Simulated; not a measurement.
# Lu2Sr2Cu2S6, PBE: a self-consistent calculation at fixed positions

Program: an electronic-structure code (development build), plane waves with its own PAW datasets. The cell is a slab in vacuum. It was generated, and needn't be a real material.

## Input

Lengths are in Å, energies in eV and positions fractional. Keys for the starting density, mixing and convergence are left out.

```yaml
crystal:
  lattice:
    - [6.751724, 0.0, 0.0]
    - [1.194823, 10.403602, 0.0]
    - [0.0, 0.0, 22.0484138]
  atoms:
    - { symbol: Lu, position: [0.155012, 0.001054, 0.53248486] }
    - { symbol: Lu, position: [0.162515, 0.510821, 0.53603592] }
    - { symbol: Sr, position: [0.617119, 0.751097, 0.49225732] }
    - { symbol: Sr, position: [0.716767, 0.269003, 0.57219245] }
    - { symbol: Cu, position: [0.0973, 0.75343, 0.44886244] }
    - { symbol: Cu, position: [0.988683, 0.248619, 0.45435874] }
    - { symbol: S, position: [0.278448, 0.942424, 0.43298315] }
    - { symbol: S, position: [0.795134, 0.44448, 0.47240693] }
    - { symbol: S, position: [0.817832, 0.069403, 0.47226616] }
    - { symbol: S, position: [0.27149, 0.558902, 0.42780755] }
    - { symbol: S, position: [0.024584, 0.756666, 0.54523597] }
    - { symbol: S, position: [0.291009, 0.25396, 0.52279948] }
kpoints:
  mp_grid: { grid: [3, 2, 1], shift: [0.5, 0.5, 0.0] }
magnetization:
  spin_polarized: false
scf:
  occupations: { method: fermi_dirac }
hamiltonian:
  pseudopotentials: { kind: paw }
  xc: pbe
basis:
  ecutwfc: 420
efield:
  axis: 3
  dipole_correction: true
```

## Result

- Free energy: -55225.0456 eV per cell, -4602.0871 eV per atom (its zero depends on the PAW datasets)
- Energy extrapolated to zero smearing: -55225.0129 eV per cell
- Valence electrons: 144
- k-points at the start of the run: 3
- Spin: not polarised

Electrons near each atom are the smooth valence density's integral over a sphere (radii in Å: Lu 1.40, Sr 1.40, Cu 1.40, S 1.32). The spheres may overlap, only waves up to 11 Å⁻¹ are summed, and the values aren't ionic charges.

| Atom | Electrons |
|---|---|
| Lu 1 | 22.94 |
| Lu 2 | 22.82 |
| Sr 3 | 7.92 |
| Sr 4 | 7.99 |
| Cu 5 | 18.61 |
| Cu 6 | 18.34 |
| S 7 | 5.30 |
| S 8 | 5.19 |
| S 9 | 5.23 |
| S 10 | 5.23 |
| S 11 | 5.43 |
| S 12 | 5.23 |

Long-wave Fourier components of the smooth valence density, as its integral over the cell times exp(-iG·r), in electrons:

| h k l | d, Å | Re | Im |
|---|---|---|---|
| 0 0 1 | 22.048 | -137 | -1.79 |
| 0 0 2 | 11.024 | 117 | 3.05 |
| 0 1 0 | 10.404 | -0.51 | 1.24 |
| 0 1 1 | 9.409 | 4.85 | -2.22 |
| 0 1 -1 | 9.409 | -4.39 | -0.43 |
| 0 1 2 | 7.566 | -7.34 | 3.18 |
| 0 1 -2 | 7.566 | 8.34 | -0.13 |
| 0 0 3 | 7.349 | -89.4 | -3.30 |
| 1 0 0 | 6.708 | 55.2 | -40.2 |
| 1 0 1 | 6.417 | -52.6 | 35.1 |
| 1 0 -1 | 6.417 | -53.3 | 41.8 |
| 0 1 3 | 6.003 | 7.36 | -3.91 |
| 0 1 -3 | 6.003 | -10.2 | 0.44 |
| 1 1 0 | 5.955 | 19.9 | -2.76 |

This state isn't known to be the ground state.
